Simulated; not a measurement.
# ThRh2, r2SCAN: a self-consistent calculation at fixed positions

Program: an electronic-structure code (development build), plane waves with its own PAW datasets. The cell is a known structure type with other elements put in, at an estimated volume. It was generated, and needn't be a real material.

## Input

Lengths are in Å, energies in eV and positions fractional. Keys for the starting density, mixing and convergence are left out.

```yaml
crystal:
  lattice:
    - [2.259871, 3.914211, 0.0]
    - [-2.259871, 3.914211, 0.0]
    - [0.0, 0.0, 3.243916]
  atoms:
    - { symbol: Th, position: [0.0, 0.0, 0.0] }
    - { symbol: Rh, position: [0.3333, 0.3334, 0.5] }
    - { symbol: Rh, position: [0.6666, 0.6667, 0.5] }
kpoints:
  mp_grid: { grid: [5, 5, 6], shift: [0.0, 0.0, 0.5] }
magnetization:
  spin_polarized: false
scf:
  occupations: { method: fermi_dirac }
  lower_state_search: "off"
hamiltonian:
  pseudopotentials: { kind: paw }
  xc: r2scan
basis:
  ecutwfc: 500
```

## Result

- Free energy: -26076.6020 eV per cell, -8692.2007 eV per atom (its zero depends on the PAW datasets)
- Energy extrapolated to zero smearing: -26076.5537 eV per cell
- Valence electrons: 46
- k-points at the start of the run: 27
- Spin: not polarised

Electrons near each atom are the smooth valence density's integral over a sphere (radii in Å: Th 1.40, Rh 1.40). The spheres may overlap, only waves up to 11 Å⁻¹ are summed, and the values aren't ionic charges.

| Atom | Electrons |
|---|---|
| Th 1 | 8.66 |
| Rh 2 | 16.45 |
| Rh 3 | 16.45 |

Long-wave Fourier components of the smooth valence density, as the integral over the cell of the density times exp(-iG·r), in electrons:

| h k l | d, Å | Re | Im |
|---|---|---|---|
| 0 1 0 | 3.914 | -6.99 | 0.00 |
| 1 0 0 | 3.914 | -6.99 | 0.00 |
| 1 1 0 | 3.914 | -6.98 | 0.00 |
| 0 0 1 | 3.244 | -18.4 | 0.00 |
| 0 1 1 | 2.498 | 11.4 | 0.00 |
| 0 1 -1 | 2.498 | 11.4 | 0.00 |
| 1 0 1 | 2.498 | 11.4 | 0.00 |
| 1 0 -1 | 2.498 | 11.4 | 0.00 |
| 1 1 1 | 2.498 | 11.4 | 0.00 |
| 1 1 -1 | 2.498 | 11.4 | 0.00 |
| 1 -1 0 | 2.260 | 17.7 | 0.01 |
| 1 2 0 | 2.260 | 17.7 | -0.01 |
| 2 1 0 | 2.260 | 17.7 | 0.01 |
| 0 2 0 | 1.957 | -5.57 | 0.00 |

This state isn't known to be the ground state.
